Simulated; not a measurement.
# Mn4S4, a composed functional: a self-consistent calculation at fixed positions

Program: an electronic-structure code (development build), plane waves with its own PAW datasets. The cell is strained, with displaced atoms. It was generated, and needn't be a real material.

## Input

Lengths are in Å, energies in eV and positions fractional. Keys for the starting density, mixing and convergence are left out.

```yaml
crystal:
  lattice:
    - [0.027828, 0.005891, 5.104286]
    - [5.062938, -0.000959, 0.027828]
    - [2.544424, 5.176615, 2.571948]
  atoms:
    - { symbol: Mn, position: [0.083423, 0.075312, 0.002756] }
    - { symbol: Mn, position: [0.623963, 0.498002, 0.96651] }
    - { symbol: Mn, position: [0.833937, 0.299416, 0.448442] }
    - { symbol: Mn, position: [0.20073, 0.735431, 0.518444] }
    - { symbol: S, position: [0.213778, 0.240273, 0.482261] }
    - { symbol: S, position: [0.719373, 0.678615, 0.524876] }
    - { symbol: S, position: [0.525113, 0.970155, 0.005149] }
    - { symbol: S, position: [0.966457, 0.484554, 0.008402] }
kpoints:
  mp_grid: { grid: [4, 4, 4], shift: [0.5, 0.5, 0.0] }
magnetization:
  spin_polarized: false
scf:
  occupations: { method: fermi_dirac }
  lower_state_search: "off"
hamiltonian:
  pseudopotentials: { kind: paw }
  xc: { exchange: { rpbe: 0.5, pbe: 0.5 }, correlation: pbe }
basis:
  ecutwfc: 420
```

## Result

- Free energy: -19216.8262 eV per cell, -2402.1033 eV per atom (its zero depends on the PAW datasets)
- Energy extrapolated to zero smearing: -19216.5406 eV per cell
- Valence electrons: 84
- k-points at the start of the run: 32
- Spin: not polarised

Electrons near each atom are the smooth valence density's integral over a sphere (radii in Å: Mn 1.40, S 1.32). The spheres may overlap, only waves up to 11 Å⁻¹ are summed, and the values aren't ionic charges.

| Atom | Electrons |
|---|---|
| Mn 1 | 14.37 |
| Mn 2 | 14.95 |
| Mn 3 | 14.82 |
| Mn 4 | 14.21 |
| S 5 | 5.50 |
| S 6 | 5.44 |
| S 7 | 5.30 |
| S 8 | 6.07 |

Long-wave Fourier components of the smooth valence density, as its integral over the cell times exp(-iG·r), in electrons:

| h k l | d, Å | Re | Im |
|---|---|---|---|
| 0 0 1 | 5.174 | 0.56 | -0.33 |
| 1 0 1 | 4.582 | -6.08 | 1.57 |
| 1 0 0 | 4.573 | 12.2 | 3.02 |
| 0 1 0 | 4.548 | -8.03 | -5.38 |
| 0 1 1 | 4.547 | -1.22 | -8.14 |
| 1 1 1 | 3.614 | -5.81 | -11.4 |
| 1 -1 0 | 3.575 | -2.85 | -8.30 |
| 1 1 2 | 2.965 | 25.5 | -15.3 |
| 1 1 0 | 2.961 | 19.8 | -22.9 |
| 1 -1 1 | 2.944 | 29.7 | -3.09 |
| 1 -1 -1 | 2.939 | 24.3 | -10.5 |
| 1 0 2 | 2.861 | 0.13 | -0.82 |
| 1 0 -1 | 2.855 | -8.05 | 7.21 |
| 0 1 -1 | 2.851 | 8.70 | -3.69 |

This state isn't known to be the ground state.
